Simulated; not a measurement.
# LuSrS2, PBE: a self-consistent calculation at fixed positions

Program: an electronic-structure code (development build), plane waves with its own PAW datasets. The cell is a known structure type with other elements put in, at an estimated volume. It was generated, and needn't be a real material.

## Input

Lengths are in Å, energies in eV and positions fractional. Keys for the starting density, mixing and convergence are left out.

```yaml
crystal:
  lattice:
    - [3.839008, 0.0, 0.0]
    - [-1.919504, 3.324684, 0.0]
    - [-1.919504, 1.108228, 7.087272]
  atoms:
    - { symbol: Lu, position: [0.5, 0.5, 0.5] }
    - { symbol: Sr, position: [0.0, 0.0, 0.0] }
    - { symbol: S, position: [0.23369, 0.76631, 0.70107] }
    - { symbol: S, position: [0.76631, 0.23369, 0.29893] }
kpoints:
  mp_grid: { grid: [6, 6, 3], shift: [0.5, 0.5, 0.0] }
magnetization:
  spin_polarized: false
scf:
  occupations: { method: fermi_dirac }
  lower_state_search: "off"
hamiltonian:
  pseudopotentials: { kind: paw }
  xc: pbe
basis:
  ecutwfc: 420
```

## Result

- Free energy: -20088.3673 eV per cell, -5022.0918 eV per atom (its zero depends on the PAW datasets)
- Energy extrapolated to zero smearing: -20088.3405 eV per cell
- Valence electrons: 47
- k-points at the start of the run: 33
- Spin: not polarised

Electrons near each atom are the smooth valence density's integral over a sphere (radii in Å: Lu 1.40, Sr 1.40, S 1.32). The spheres may overlap, only waves up to 11 Å⁻¹ are summed, and the values aren't ionic charges.

| Atom | Electrons |
|---|---|
| Lu 1 | 23.03 |
| Sr 2 | 8.09 |
| S 3 | 5.50 |
| S 4 | 5.50 |

Long-wave Fourier components of the smooth valence density, as its integral over the cell times exp(-iG·r), in electrons:

| h k l | d, Å | Re | Im |
|---|---|---|---|
| 0 0 1 | 7.087 | -17.8 | 0.00 |
| 0 0 2 | 3.544 | 18.7 | 0.00 |
| 0 1 0 | 3.285 | -12.3 | 0.00 |
| 1 0 0 | 3.285 | -12.3 | 0.00 |
| 1 -1 -1 | 3.285 | -12.3 | 0.00 |
| 0 1 1 | 3.173 | 16.9 | 0.00 |
| 1 0 -1 | 3.173 | 16.9 | 0.00 |
| 1 -1 0 | 3.173 | 16.9 | 0.00 |
| 0 1 -1 | 2.819 | 25.2 | 0.00 |
| 1 0 1 | 2.819 | 25.2 | 0.00 |
| 1 -1 -2 | 2.819 | 25.2 | 0.00 |
| 0 1 2 | 2.619 | -9.92 | 0.00 |
| 1 0 -2 | 2.619 | -9.92 | 0.00 |
| 1 -1 1 | 2.619 | -9.92 | 0.00 |

This state isn't known to be the ground state.
